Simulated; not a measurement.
# Sr2MgO6B2Se, PBE: a self-consistent calculation at fixed positions

Program: an electronic-structure code (development build), plane waves with its own PAW datasets. The cell is a crystal's, with a point defect. It was generated, and needn't be a real material.

## Input

Lengths are in Å, energies in eV and positions fractional. Keys for the starting density, mixing and convergence are left out.

```yaml
crystal:
  lattice:
    - [0.17543, 5.56651, -0.101528]
    - [4.654249, -2.629419, 0.087152]
    - [3.028732, 0.205035, -5.834632]
  atoms:
    - { symbol: Sr, position: [0.280059, 0.575374, 0.183544] }
    - { symbol: Sr, position: [0.712105, 0.416114, 0.820298] }
    - { symbol: Mg, position: [0.503486, 0.997979, 0.495393] }
    - { symbol: O, position: [0.742039, 0.949826, 0.776883] }
    - { symbol: O, position: [0.808769, 0.058686, 0.236838] }
    - { symbol: O, position: [0.257288, 0.060208, 0.219616] }
    - { symbol: O, position: [0.202738, 0.938717, 0.777974] }
    - { symbol: O, position: [0.239199, 0.481881, 0.659247] }
    - { symbol: O, position: [0.761545, 0.53721, 0.335735] }
    - { symbol: B, position: [0.062515, 0.132855, 0.73675] }
    - { symbol: B, position: [0.94028, 0.872413, 0.255828] }
    - { symbol: Se, position: [0.91608, 0.044337, 0.012655] }
kpoints:
  mp_grid: { grid: [4, 4, 3], shift: [0.5, 0.5, 0.0] }
magnetization:
  spin_polarized: false
scf:
  occupations: { method: fermi_dirac }
  lower_state_search: "off"
hamiltonian:
  pseudopotentials: { kind: paw }
  xc: pbe
basis:
  ecutwfc: 420
```

## Result

- Free energy: -18196.6414 eV per cell, -1516.3868 eV per atom (its zero depends on the PAW datasets)
- Energy extrapolated to zero smearing: -18196.6202 eV per cell
- Valence electrons: 88
- k-points at the start of the run: 24
- Spin: not polarised

Electrons near each atom are the smooth valence density's integral over a sphere (radii in Å: Sr 1.40, Mg 1.40, O 0.95, B 1.15, Se 1.40). The spheres may overlap, only waves up to 11 Å⁻¹ are summed, and the values aren't ionic charges.

| Atom | Electrons |
|---|---|
| Sr 1 | 8.03 |
| Sr 2 | 8.08 |
| Mg 3 | 8.98 |
| O 4 | 5.78 |
| O 5 | 6.10 |
| O 6 | 5.74 |
| O 7 | 5.71 |
| O 8 | 5.75 |
| O 9 | 5.79 |
| B 10 | 4.57 |
| B 11 | 5.52 |
| Se 12 | 17.65 |

Long-wave Fourier components of the smooth valence density, as its integral over the cell times exp(-iG·r), in electrons:

| h k l | d, Å | Re | Im |
|---|---|---|---|
| 0 0 1 | 5.855 | 9.05 | -1.53 |
| 1 0 0 | 4.729 | 7.87 | 6.63 |
| 1 -1 0 | 4.558 | 4.51 | 9.93 |
| 0 1 1 | 4.533 | 10.9 | -5.07 |
| 1 0 1 | 4.331 | 16.8 | 4.75 |
| 0 1 0 | 4.223 | 20.9 | -3.31 |
| 1 -1 -1 | 4.039 | 13.3 | 9.84 |
| 1 -1 1 | 3.273 | 14.6 | 5.48 |
| 1 0 -1 | 3.254 | 16.0 | 6.54 |
| 0 1 2 | 3.169 | 9.08 | -3.56 |
| 0 0 2 | 2.927 | -11.5 | -0.76 |
| 1 0 2 | 2.883 | -16.1 | 3.47 |
| 0 1 -1 | 2.865 | 6.71 | -2.32 |
| 1 1 1 | 2.823 | 20.0 | 2.24 |

This state isn't known to be the ground state.
